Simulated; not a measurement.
# AlPO4, PBE: a self-consistent calculation at fixed positions

Program: an electronic-structure code (development build), plane waves with its own PAW datasets. The cell is strained, with displaced atoms. It was generated, and needn't be a real material.

## Input

Lengths are in Å, energies in eV and positions fractional. Keys for the starting density, mixing and convergence are left out.

```yaml
crystal:
  lattice:
    - [-2.460967, 2.455735, 3.350535]
    - [2.453307, -2.455455, 3.3447]
    - [2.46349, 2.457978, -3.35033]
  atoms:
    - { symbol: Al, position: [0.988782, 0.006265, 0.001227] }
    - { symbol: P, position: [0.22911, 0.72827, 0.498145] }
    - { symbol: O, position: [0.372393, 0.384603, 0.506688] }
    - { symbol: O, position: [0.588611, 0.102075, 0.955901] }
    - { symbol: O, position: [0.914549, 0.850545, 0.508035] }
    - { symbol: O, position: [0.127001, 0.615913, 0.988157] }
kpoints:
  mp_grid: { grid: [5, 5, 5], shift: [0.5, 0.5, 0.5] }
magnetization:
  spin_polarized: false
scf:
  occupations: { method: gaussian, width: 0.0373 }
  lower_state_search: "off"
hamiltonian:
  pseudopotentials: { kind: paw }
  xc: pbe
basis:
  ecutwfc: 420
```

## Result

- Free energy: -3562.6984 eV per cell, -593.7831 eV per atom (its zero depends on the PAW datasets)
- Energy extrapolated to zero smearing: -3562.6984 eV per cell
- Valence electrons: 32
- k-points at the start of the run: 63
- Spin: not polarised

Electrons near each atom are the smooth valence density's integral over a sphere (radii in Å: Al 1.40, P 1.39, O 0.95). The spheres may overlap, only waves up to 11 Å⁻¹ are summed, and the values aren't ionic charges.

| Atom | Electrons |
|---|---|
| Al 1 | 2.60 |
| P 2 | 5.68 |
| O 3 | 5.57 |
| O 4 | 5.59 |
| O 5 | 5.71 |
| O 6 | 5.48 |

Long-wave Fourier components of the smooth valence density, as its integral over the cell times exp(-iG·r), in electrons:

| h k l | d, Å | Re | Im |
|---|---|---|---|
| 1 0 -1 | 3.967 | -0.41 | 3.25 |
| 1 0 0 | 3.962 | 1.20 | -4.30 |
| 0 1 -1 | 3.961 | 1.56 | -3.45 |
| 0 1 0 | 3.959 | 0.01 | 3.39 |
| 0 0 1 | 3.477 | -1.41 | 2.08 |
| 1 -1 0 | 3.474 | -1.66 | -1.53 |
| 1 1 -1 | 3.348 | -1.74 | -0.42 |
| 1 -1 -1 | 2.458 | -13.9 | 2.13 |
| 1 -1 1 | 2.457 | -13.5 | 0.17 |
| 1 1 -2 | 2.414 | 1.85 | 15.1 |
| 2 0 -1 | 2.413 | -0.12 | -14.2 |
| 1 1 0 | 2.410 | -0.13 | 14.8 |
| 0 2 -1 | 2.409 | 2.12 | -14.4 |
| 1 0 -2 | 2.091 | 1.13 | -0.57 |

This state isn't known to be the ground state.
